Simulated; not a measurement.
# Li3BrO, LDA: a self-consistent calculation at fixed positions

Program: an electronic-structure code (development build), plane waves with its own PAW datasets. The cell matches entry 7223666 of the Crystallography Open Database, at 1.024 times its volume per atom.

## Input

Lengths are in Å, energies in eV and positions fractional. Keys for the starting density, mixing and convergence are left out.

```yaml
crystal:
  lattice:
    - [4.088872, 0.0, 0.0]
    - [0.0, 4.088872, 0.0]
    - [0.0, 0.0, 4.088872]
  atoms:
    - { symbol: Li, position: [0.5, 0.0, 0.0] }
    - { symbol: Li, position: [0.0, 0.5, 0.0] }
    - { symbol: Li, position: [0.0, 0.0, 0.5] }
    - { symbol: Br, position: [0.5, 0.5, 0.5] }
    - { symbol: O, position: [0.0, 0.0, 0.0] }
kpoints:
  mp_grid: { grid: [5, 5, 5], shift: [0.0, 0.0, 0.0] }
magnetization:
  spin_polarized: false
scf:
  occupations: { method: methfessel_paxton, width: 0.051 }
  lower_state_search: "off"
hamiltonian:
  pseudopotentials: { kind: paw }
  xc: lda
basis:
  ecutwfc: 420
```

## Result

- Free energy: -3860.1907 eV per cell, -772.0381 eV per atom (its zero depends on the PAW datasets)
- Energy extrapolated to zero smearing: -3860.1907 eV per cell
- Valence electrons: 22
- k-points at the start of the run: 10
- Spin: not polarised

Electrons near each atom are the smooth valence density's integral over a sphere (radii in Å: Li 1.40, Br 1.40, O 0.95). The spheres may overlap, only waves up to 11 Å⁻¹ are summed, and the values aren't ionic charges.

| Atom | Electrons |
|---|---|
| Li 1 | 2.97 |
| Li 2 | 2.97 |
| Li 3 | 2.97 |
| Br 4 | 6.11 |
| O 5 | 5.60 |

Long-wave Fourier components of the smooth valence density, as its integral over the cell times exp(-iG·r), in electrons:

| h k l | d, Å | Re | Im |
|---|---|---|---|
| 0 0 1 | 4.089 | 3.19 | 0.00 |
| 0 1 0 | 4.089 | 3.19 | 0.00 |
| 1 0 0 | 4.089 | 3.19 | 0.00 |
| 0 1 1 | 2.891 | 5.37 | 0.00 |
| 0 1 -1 | 2.891 | 5.37 | 0.00 |
| 1 0 1 | 2.891 | 5.37 | 0.00 |
| 1 0 -1 | 2.891 | 5.37 | 0.00 |
| 1 1 0 | 2.891 | 5.37 | 0.00 |
| 1 -1 0 | 2.891 | 5.37 | 0.00 |
| 1 1 1 | 2.361 | -2.81 | 0.00 |
| 1 1 -1 | 2.361 | -2.81 | 0.00 |
| 1 -1 1 | 2.361 | -2.81 | 0.00 |
| 1 -1 -1 | 2.361 | -2.81 | 0.00 |
| 0 0 2 | 2.044 | 8.42 | 0.00 |

This state isn't known to be the ground state.
